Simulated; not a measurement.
# Tb2O4, r2SCAN: a self-consistent calculation at fixed positions

Program: an electronic-structure code (development build), plane waves with its own PAW datasets. The cell is a known structure type with other elements put in, at an estimated volume. It was generated, and needn't be a real material.

## Input

Lengths are in Å, energies in eV and positions fractional. Keys for the starting density, mixing and convergence are left out.

```yaml
crystal:
  lattice:
    - [2.61598542, 2.61598542, 0.0]
    - [-2.61598542, 2.61598542, 0.0]
    - [0.0, 0.0, 5.23197085]
  atoms:
    - { symbol: Tb, position: [0.0, 0.0, 0.0], spin: 7.0 }
    - { symbol: Tb, position: [0.5, 0.5, 0.5], spin: -7.0 }
    - { symbol: O, position: [0.5, 0.0, 0.25] }
    - { symbol: O, position: [0.0, 0.5, 0.75] }
    - { symbol: O, position: [0.5, 0.0, 0.75] }
    - { symbol: O, position: [0.0, 0.5, 0.25] }
kpoints:
  mp_grid: { grid: [5, 5, 4], shift: [0.0, 0.0, 0.5] }
magnetization:
  spin_polarized: true
scf:
  occupations: { method: fermi_dirac, width: 0.0141 }
hamiltonian:
  pseudopotentials: { kind: paw }
  xc: r2scan
basis:
  ecutwfc: 500
```

## Result

- Free energy: -22198.0405 eV per cell, -3699.6734 eV per atom (its zero depends on the PAW datasets)
- Energy extrapolated to zero smearing: -22198.0405 eV per cell
- Valence electrons: 62
- k-points at the start of the run: 12
- Spin: collinear
- Total spin moment of the cell: about 0.0 μB

Electrons near each atom are the smooth valence density's integral over a sphere (radii in Å: Tb 1.40, O 0.95). The spheres may overlap, only waves up to 11 Å⁻¹ are summed, and the values aren't ionic charges. The spin moments are the program's own, from other spheres that don't overlap.

| Atom | Electrons | Spin moment, μB |
|---|---|---|
| Tb 1 | 16.85 | 6.41 |
| Tb 2 | 16.85 | -6.41 |
| O 3 | 5.76 | 0.00 |
| O 4 | 5.76 | 0.00 |
| O 5 | 5.76 | 0.00 |
| O 6 | 5.76 | 0.00 |

Long-wave Fourier components of the smooth valence density, as its integral over the cell times exp(-iG·r), in electrons:

| h k l | d, Å | Re | Im |
|---|---|---|---|
| 0 1 1 | 3.021 | 22.9 | 0.00 |
| 0 1 -1 | 3.021 | 22.9 | 0.00 |
| 1 0 1 | 3.021 | 22.9 | 0.00 |
| 1 0 -1 | 3.021 | 22.9 | 0.00 |
| 0 0 2 | 2.616 | 3.68 | 0.00 |
| 1 1 0 | 2.616 | 3.68 | 0.00 |
| 1 -1 0 | 2.616 | 3.68 | 0.00 |
| 1 1 2 | 1.850 | 24.1 | 0.00 |
| 1 1 -2 | 1.850 | 24.1 | 0.00 |
| 1 -1 2 | 1.850 | 24.1 | 0.00 |
| 1 -1 -2 | 1.850 | 24.1 | 0.00 |
| 0 2 0 | 1.850 | 24.1 | 0.00 |
| 2 0 0 | 1.850 | 24.1 | 0.00 |
| 0 1 3 | 1.577 | 9.96 | 0.00 |

This state isn't known to be the ground state. An open f shell has many self-consistent states, and a run often ends in a higher one.
